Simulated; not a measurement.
# O4Na4Ag4, r2SCAN: a self-consistent calculation at fixed positions

Program: an electronic-structure code (development build), plane waves with its own PAW datasets. The cell is a known structure type with other elements put in, at an estimated volume. It was generated, and needn't be a real material.

## Input

Lengths are in Å, energies in eV and positions fractional. Keys for the starting density, mixing and convergence are left out.

```yaml
crystal:
  lattice:
    - [0.0, 0.0, 4.946361]
    - [4.697454, -4.697454, 2.47318]
    - [4.697454, 4.697454, -2.47318]
  atoms:
    - { symbol: O, position: [0.75, 0.18, 0.18] }
    - { symbol: O, position: [0.07, 0.18, 0.82] }
    - { symbol: O, position: [0.75, 0.82, 0.82] }
    - { symbol: O, position: [0.43, 0.82, 0.18] }
    - { symbol: Na, position: [0.25, 0.18, 0.18] }
    - { symbol: Na, position: [0.57, 0.18, 0.82] }
    - { symbol: Na, position: [0.25, 0.82, 0.82] }
    - { symbol: Na, position: [0.93, 0.82, 0.18] }
    - { symbol: Ag, position: [0.897, 0.203, 0.497] }
    - { symbol: Ag, position: [0.9, 0.497, 0.797] }
    - { symbol: Ag, position: [0.603, 0.797, 0.503] }
    - { symbol: Ag, position: [0.6, 0.503, 0.203] }
kpoints:
  mp_grid: { grid: [4, 3, 3], shift: [0.5, 0.0, 0.0] }
magnetization:
  spin_polarized: false
scf:
  occupations: { method: fermi_dirac }
  lower_state_search: "off"
hamiltonian:
  pseudopotentials: { kind: paw }
  xc: r2scan
basis:
  ecutwfc: 500
```

## Result

- Free energy: -38644.0828 eV per cell, -3220.3402 eV per atom (its zero depends on the PAW datasets)
- Energy extrapolated to zero smearing: -38644.0828 eV per cell
- Valence electrons: 136
- k-points at the start of the run: 18
- Spin: not polarised

Electrons near each atom are the smooth valence density's integral over a sphere (radii in Å: O 0.95, Na 1.40, Ag 1.40). The spheres may overlap, only waves up to 11 Å⁻¹ are summed, and the values aren't ionic charges.

| Atom | Electrons |
|---|---|
| O 1 | 5.58 |
| O 2 | 5.58 |
| O 3 | 5.58 |
| O 4 | 5.58 |
| Na 5 | 8.32 |
| Na 6 | 8.32 |
| Na 7 | 8.32 |
| Na 8 | 8.32 |
| Ag 9 | 18.12 |
| Ag 10 | 18.12 |
| Ag 11 | 18.12 |
| Ag 12 | 18.12 |

Long-wave Fourier components of the smooth valence density, as the integral over the cell of the density times exp(-iG·r), in electrons:

| h k l | d, Å | Re | Im |
|---|---|---|---|
| 0 0 1 | 6.643 | -0.46 | 0.00 |
| 0 1 0 | 6.643 | -0.46 | 0.00 |
| 0 1 1 | 4.697 | -8.76 | 0.00 |
| 0 1 -1 | 4.697 | -8.76 | 0.00 |
| 1 0 0 | 4.377 | 0.00 | 34.4 |
| 1 0 -1 | 4.377 | 0.00 | -34.4 |
| 1 1 0 | 4.377 | 0.00 | -34.4 |
| 1 1 -1 | 4.377 | 0.00 | 34.4 |
| 0 0 2 | 3.322 | -25.2 | 0.00 |
| 0 2 0 | 3.322 | -25.2 | 0.00 |
| 1 0 1 | 3.202 | 0.00 | 4.04 |
| 1 0 -2 | 3.202 | 0.00 | -5.07 |
| 1 1 1 | 3.202 | 0.00 | -5.07 |
| 1 1 -2 | 3.202 | 0.00 | 4.04 |

This state isn't known to be the ground state.
